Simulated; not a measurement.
# Te2Ho2, PBE with spin-orbit coupling: a self-consistent calculation at fixed positions

Program: an electronic-structure code (development build), plane waves with its own PAW datasets. The cell is a known structure type with other elements put in, at an estimated volume. It was generated, and needn't be a real material.

## Input

Lengths are in Å, energies in eV and positions fractional. Keys for the starting density, mixing and convergence are left out.

```yaml
crystal:
  lattice:
    - [3.008631, 3.008631, 6.017262]
    - [6.017262, 3.008631, 3.008631]
    - [3.008631, 6.017262, 3.008631]
  atoms:
    - { symbol: Te, position: [0.25, 0.25, 0.25] }
    - { symbol: Te, position: [0.75, 0.75, 0.75] }
    - { symbol: Ho, position: [0.0, 0.0, 0.0], spin: 4, spin_axis: [0.40825, 0.8165, 0.40825] }
    - { symbol: Ho, position: [0.5, 0.5, 0.5], spin: -4, spin_axis: [0.40825, 0.8165, 0.40825] }
kpoints:
  mp_grid: { grid: [5, 5, 5], shift: [0.0, 0.0, 0.0] }
magnetization:
  noncollinear: true
  spin_orbit: true
scf:
  occupations: { method: fermi_dirac }
hamiltonian:
  pseudopotentials: { kind: paw_fr }
  xc: pbe
basis:
  ecutwfc: 420
```

## Result

- Free energy: -36636.0125 eV per cell, -9159.0031 eV per atom (its zero depends on the PAW datasets)
- Energy extrapolated to zero smearing: -36635.9195 eV per cell
- Valence electrons: 74
- k-points at the start of the run: 39
- Spin: spinor wavefunctions
- Total spin moment of the cell: about (0.0, 0.0, 0.0) μB

Electrons near each atom are the smooth valence density's integral over a sphere (radii in Å: Te 1.40, Ho 1.40). The spheres may overlap, only waves up to 11 Å⁻¹ are summed, and the values aren't ionic charges. The spin moments are the program's own, under a smooth weight round each atom that overlaps its neighbours', so an atom can show some of a neighbour's spin and they needn't add up to the total.

| Atom | Electrons | Spin moment (x, y, z), μB |
|---|---|---|
| Te 1 | 14.36 | 0.00, 0.00, 0.00 |
| Te 2 | 14.36 | 0.00, 0.00, 0.00 |
| Ho 3 | 18.99 | 1.76, 1.77, 1.76 |
| Ho 4 | 18.99 | -1.76, -1.77, -1.76 |

Long-wave Fourier components of the smooth valence density, as its integral over the cell times exp(-iG·r), in electrons:

| h k l | d, Å | Re | Im |
|---|---|---|---|
| 0 1 1 | 3.474 | 8.45 | 0.00 |
| 1 0 1 | 3.474 | 8.45 | 0.00 |
| 1 1 0 | 3.474 | 8.45 | 0.00 |
| 2 2 2 | 3.474 | 8.44 | 0.00 |
| 1 1 2 | 3.009 | 46.0 | 0.00 |
| 1 2 1 | 3.009 | 46.0 | 0.00 |
| 2 1 1 | 3.009 | 46.0 | 0.00 |
| 0 1 -1 | 2.127 | 33.1 | 0.00 |
| 1 0 -1 | 2.127 | 33.1 | 0.00 |
| 1 -1 0 | 2.127 | 33.1 | 0.00 |
| 2 3 3 | 2.127 | 33.1 | 0.00 |
| 3 2 3 | 2.127 | 33.1 | 0.00 |
| 3 3 2 | 2.127 | 33.1 | 0.00 |
| 2 3 1 | 1.814 | 6.30 | 0.00 |

A later search on this cell and these settings reached a state 5.0 meV per atom lower, so the state above isn't the ground state. An open f shell has many self-consistent states, and a run often ends in a higher one.
